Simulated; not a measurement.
# F12K2Ag2Rb4Hf2Cl8, a composed functional: a self-consistent calculation at fixed positions

Program: an electronic-structure code (development build), plane waves with its own PAW datasets. The cell is a stack of two films. It was generated, and needn't be a real material.

## Input

Lengths are in Å, energies in eV and positions fractional. Keys for the starting density, mixing and convergence are left out.

```yaml
crystal:
  lattice:
    - [6.393368, -0.047494, -0.032023]
    - [0.061929, -8.322887, -0.028332]
    - [-0.06885, 0.046714, 13.718754]
  atoms:
    - { symbol: F, position: [0.017812, 0.092482, 0.062464] }
    - { symbol: F, position: [0.523877, 0.594648, 0.326213] }
    - { symbol: F, position: [0.737, 0.361876, 0.201892] }
    - { symbol: F, position: [0.250245, 0.867608, 0.482606] }
    - { symbol: F, position: [0.018526, 0.63895, 0.062273] }
    - { symbol: F, position: [0.541066, 0.126059, 0.330833] }
    - { symbol: F, position: [0.783349, 0.874496, 0.193382] }
    - { symbol: F, position: [0.275801, 0.377728, 0.450093] }
    - { symbol: F, position: [0.265629, 0.867514, 0.180291] }
    - { symbol: F, position: [0.741533, 0.373767, 0.452215] }
    - { symbol: F, position: [0.306666, 0.396868, 0.201712] }
    - { symbol: F, position: [0.783649, 0.871658, 0.460725] }
    - { symbol: K, position: [0.98943, 0.376622, 0.05562] }
    - { symbol: K, position: [0.517068, 0.870358, 0.315842] }
    - { symbol: Ag, position: [0.005954, 0.872369, 0.054155] }
    - { symbol: Ag, position: [0.530588, 0.36198, 0.325042] }
    - { symbol: Rb, position: [0.525887, 0.122302, 0.07036] }
    - { symbol: Rb, position: [0.022191, 0.613408, 0.329244] }
    - { symbol: Rb, position: [0.511786, 0.614614, 0.06512] }
    - { symbol: Rb, position: [0.040811, 0.129285, 0.340146] }
    - { symbol: Hf, position: [0.543776, 0.99276, 0.764179] }
    - { symbol: Hf, position: [0.053528, 0.299198, 0.764388] }
    - { symbol: Cl, position: [0.376717, 0.237423, 0.678958] }
    - { symbol: Cl, position: [0.728815, 0.23399, 0.853797] }
    - { symbol: Cl, position: [0.194728, 0.042463, 0.857591] }
    - { symbol: Cl, position: [0.868294, 0.040495, 0.698292] }
    - { symbol: Cl, position: [0.379482, 0.761433, 0.676327] }
    - { symbol: Cl, position: [0.686299, 0.767955, 0.86404] }
    - { symbol: Cl, position: [0.182507, 0.497798, 0.860653] }
    - { symbol: Cl, position: [0.893663, 0.497017, 0.665337] }
kpoints:
  mp_grid: { grid: [3, 2, 2], shift: [0.0, 0.5, 0.5] }
magnetization:
  spin_polarized: false
scf:
  occupations: { method: fermi_dirac }
  lower_state_search: "off"
hamiltonian:
  pseudopotentials: { kind: paw }
  xc: { exchange: { slater: 0.45, b88: 0.55 }, correlation: pbe }
basis:
  ecutwfc: 420
```

## Result

- Free energy: -80148.8376 eV per cell, -2671.6279 eV per atom (its zero depends on the PAW datasets)
- Energy extrapolated to zero smearing: -80148.5747 eV per cell
- Valence electrons: 284
- k-points at the start of the run: 6
- Spin: not polarised

Electrons near each atom are the smooth valence density's integral over a sphere (radii in Å: F 0.96, K 1.40, Ag 1.40, Rb 1.40, Hf 1.40, Cl 1.28). The spheres may overlap, only waves up to 11 Å⁻¹ are summed, and the values aren't ionic charges.

| Atom | Electrons |
|---|---|
| F 1 | 6.75 |
| F 2 | 6.65 |
| F 3 | 6.64 |
| F 4 | 6.48 |
| F 5 | 6.71 |
| F 6 | 6.66 |
| F 7 | 6.61 |
| F 8 | 6.54 |
| F 9 | 6.61 |
| F 10 | 6.54 |
| F 11 | 6.62 |
| F 12 | 6.50 |
| K 13 | 7.96 |
| K 14 | 8.04 |
| Ag 15 | 18.36 |
| Ag 16 | 18.13 |
| Rb 17 | 7.43 |
| Rb 18 | 7.43 |
| Rb 19 | 7.43 |
| Rb 20 | 7.43 |
| Hf 21 | 23.88 |
| Hf 22 | 24.08 |
| Cl 23 | 6.23 |
| Cl 24 | 6.28 |
| Cl 25 | 6.22 |
| Cl 26 | 6.31 |
| Cl 27 | 6.10 |
| Cl 28 | 6.18 |
| Cl 29 | 6.27 |
| Cl 30 | 6.16 |

Long-wave Fourier components of the smooth valence density, as its integral over the cell times exp(-iG·r), in electrons:

| h k l | d, Å | Re | Im |
|---|---|---|---|
| 0 0 1 | 13.718 | 19.2 | -10.1 |
| 0 1 0 | 8.322 | 18.2 | -25.0 |
| 0 1 -1 | 7.136 | -4.56 | -13.3 |
| 0 1 1 | 7.094 | 32.3 | 34.9 |
| 0 0 2 | 6.859 | -54.5 | 16.1 |
| 1 0 0 | 6.393 | -0.53 | 3.00 |
| 1 0 -1 | 5.816 | 26.3 | -17.8 |
| 1 0 1 | 5.772 | 38.3 | 14.9 |
| 0 1 -2 | 5.310 | -26.2 | 43.2 |
| 0 1 2 | 5.276 | 15.0 | 25.3 |
| 1 1 0 | 5.106 | -13.5 | 4.26 |
| 1 -1 0 | 5.034 | -9.20 | 11.9 |
| 1 1 -1 | 4.804 | -25.4 | 50.7 |
| 1 1 1 | 4.767 | 26.1 | -45.0 |

This state isn't known to be the ground state.
